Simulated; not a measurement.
# Ga2NiS4, HSE06: a self-consistent calculation at fixed positions

Program: an electronic-structure code (development build), plane waves with its own PAW datasets. The cell is a known structure type with other elements put in, at an estimated volume. It was generated, and needn't be a real material.

## Input

Lengths are in Å, energies in eV and positions fractional. Keys for the starting density, mixing and convergence are left out.

```yaml
crystal:
  lattice:
    - [0.0, 5.446374, 0.0]
    - [5.446374, 0.0, 0.0]
    - [2.723187, 2.723187, -4.919905]
  atoms:
    - { symbol: Ga, position: [0.5, 0.5, 0.0] }
    - { symbol: Ga, position: [0.75, 0.25, 0.5] }
    - { symbol: Ni, position: [0.0, 0.0, 0.0] }
    - { symbol: S, position: [0.4, 0.41, 0.72] }
    - { symbol: S, position: [0.59, 0.12, 0.28] }
    - { symbol: S, position: [0.88, 0.87, 0.72] }
    - { symbol: S, position: [0.13, 0.6, 0.28] }
kpoints:
  mp_grid: { grid: [2, 2, 2], shift: [0, 0, 0] }
magnetization:
  spin_polarized: false
scf:
  occupations: { method: fermi_dirac, width: 0.0161 }
hamiltonian:
  pseudopotentials: { kind: paw }
  xc: hse06
basis:
  ecutwfc: 420
```

## Result

The hybrid ran on the mesh above. Its free energy and density were then corrected to a 4×4×4 mesh, by adding the change that a PBE run showed between the two meshes.

- Free energy: -17017.8946 eV per cell, -2431.1278 eV per atom (its zero depends on the PAW datasets)
- Valence electrons: 68
- k-points at the start of the run: 4
- Spin: not polarised

Electrons near each atom are the smooth valence density's integral over a sphere (radii in Å: Ga 1.40, Ni 1.38, S 1.32). The spheres may overlap, only waves up to 11 Å⁻¹ are summed, and the values aren't ionic charges.

| Atom | Electrons |
|---|---|
| Ga 1 | 12.34 |
| Ga 2 | 12.49 |
| Ni 3 | 17.16 |
| S 4 | 5.39 |
| S 5 | 5.39 |
| S 6 | 5.39 |
| S 7 | 5.39 |

Long-wave Fourier components of the smooth valence density, as the integral over the cell of the density times exp(-iG·r), in electrons:

| h k l | d, Å | Re | Im |
|---|---|---|---|
| 0 0 1 | 4.920 | 12.6 | 0.00 |
| 0 1 0 | 4.765 | 3.89 | -10.4 |
| 0 1 1 | 4.765 | 3.89 | 10.4 |
| 1 0 0 | 4.765 | 3.89 | 10.4 |
| 1 0 1 | 4.765 | 3.89 | -10.4 |
| 1 1 1 | 3.851 | 15.0 | 0.00 |
| 1 -1 0 | 3.851 | 15.0 | 0.00 |
| 1 1 0 | 3.033 | 31.8 | 10.5 |
| 1 1 2 | 3.033 | 31.8 | -10.5 |
| 1 -1 1 | 3.033 | 31.8 | 10.5 |
| 1 -1 -1 | 3.033 | 31.8 | -10.5 |
| 0 1 2 | 2.810 | 5.17 | -8.74 |
| 0 1 -1 | 2.810 | 5.17 | 8.74 |
| 1 0 2 | 2.810 | 5.17 | 8.74 |

This state isn't known to be the ground state. Spin polarisation was switched off, and a magnetic state may lie much lower.
